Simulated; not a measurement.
# H8Br2N4Zn, a composed functional: a self-consistent calculation at fixed positions

Program: an electronic-structure code (development build), plane waves with its own PAW datasets. The cell is a known structure type with other elements put in, then strained and with its atoms displaced. It was generated, and needn't be a real material.

## Input

Lengths are in Å, energies in eV and positions fractional. Keys for the starting density, mixing and convergence are left out.

```yaml
crystal:
  lattice:
    - [4.624252, 4.145373, 0.03125]
    - [4.65282, -4.177801, 0.002902]
    - [1.125974, -0.018231, -4.137106]
  atoms:
    - { symbol: H, position: [0.324218, 0.993531, 0.473495] }
    - { symbol: H, position: [0.012463, 0.676259, 0.526628] }
    - { symbol: H, position: [0.689083, 0.004719, 0.517167] }
    - { symbol: H, position: [0.999649, 0.327589, 0.463483] }
    - { symbol: Br, position: [0.282479, 0.275237, 0.999779] }
    - { symbol: Br, position: [0.707547, 0.718081, 0.001763] }
    - { symbol: "N", position: [0.239825, 0.857475, 0.620197] }
    - { symbol: "N", position: [0.147351, 0.760484, 0.378693] }
    - { symbol: "N", position: [0.763934, 0.153597, 0.38842] }
    - { symbol: "N", position: [0.848397, 0.247881, 0.625897] }
    - { symbol: H, position: [0.381281, 0.729982, 0.687224] }
    - { symbol: H, position: [0.271203, 0.607417, 0.325127] }
    - { symbol: H, position: [0.623152, 0.262266, 0.32583] }
    - { symbol: H, position: [0.730019, 0.389323, 0.658475] }
    - { symbol: Zn, position: [0.008537, 0.990882, 0.998685] }
kpoints:
  mp_grid: { grid: [3, 3, 4], shift: [0.0, 0.0, 0.5] }
magnetization:
  spin_polarized: false
scf:
  occupations: { method: gaussian, width: 0.04 }
  lower_state_search: "off"
hamiltonian:
  pseudopotentials: { kind: paw }
  xc: { exchange: { slater: 0.71, b88: 0.29 }, correlation: pbe }
basis:
  ecutwfc: 420
```

## Result

- Free energy: -10252.7612 eV per cell, -683.5174 eV per atom (its zero depends on the PAW datasets)
- Energy extrapolated to zero smearing: -10252.7612 eV per cell
- Valence electrons: 54
- k-points at the start of the run: 18
- Spin: not polarised

Electrons near each atom are the smooth valence density's integral over a sphere (radii in Å: H 0.66, Br 1.40, N 1.02, Zn 1.40). The spheres may overlap, only waves up to 11 Å⁻¹ are summed, and the values aren't ionic charges.

| Atom | Electrons |
|---|---|
| H 1 | 0.85 |
| H 2 | 0.86 |
| H 3 | 0.83 |
| H 4 | 0.74 |
| Br 5 | 6.05 |
| Br 6 | 6.04 |
| N 7 | 5.18 |
| N 8 | 5.16 |
| N 9 | 5.29 |
| N 10 | 5.21 |
| H 11 | 0.72 |
| H 12 | 0.68 |
| H 13 | 0.82 |
| H 14 | 0.80 |
| Zn 15 | 11.19 |

Long-wave Fourier components of the smooth valence density, as its integral over the cell times exp(-iG·r), in electrons:

| h k l | d, Å | Re | Im |
|---|---|---|---|
| 0 1 0 | 6.113 | 14.0 | 0.34 |
| 1 0 0 | 6.083 | 13.7 | -0.57 |
| 1 1 0 | 4.480 | 16.1 | -0.78 |
| 1 -1 0 | 4.161 | 3.14 | -1.25 |
| 0 0 1 | 4.141 | 3.02 | 0.18 |
| 0 1 1 | 3.761 | 4.78 | 0.89 |
| 1 0 1 | 3.733 | 3.94 | -0.76 |
| 1 1 1 | 3.531 | 0.18 | -0.07 |
| 1 0 -1 | 3.180 | 3.26 | -0.68 |
| 0 1 -1 | 3.171 | 3.47 | 0.54 |
| 0 2 0 | 3.057 | -6.22 | 1.19 |
| 2 0 0 | 3.042 | -6.17 | -1.15 |
| 1 -1 -1 | 2.946 | 22.4 | -0.55 |
| 1 -1 1 | 2.925 | 22.4 | -0.76 |

This state isn't known to be the ground state.
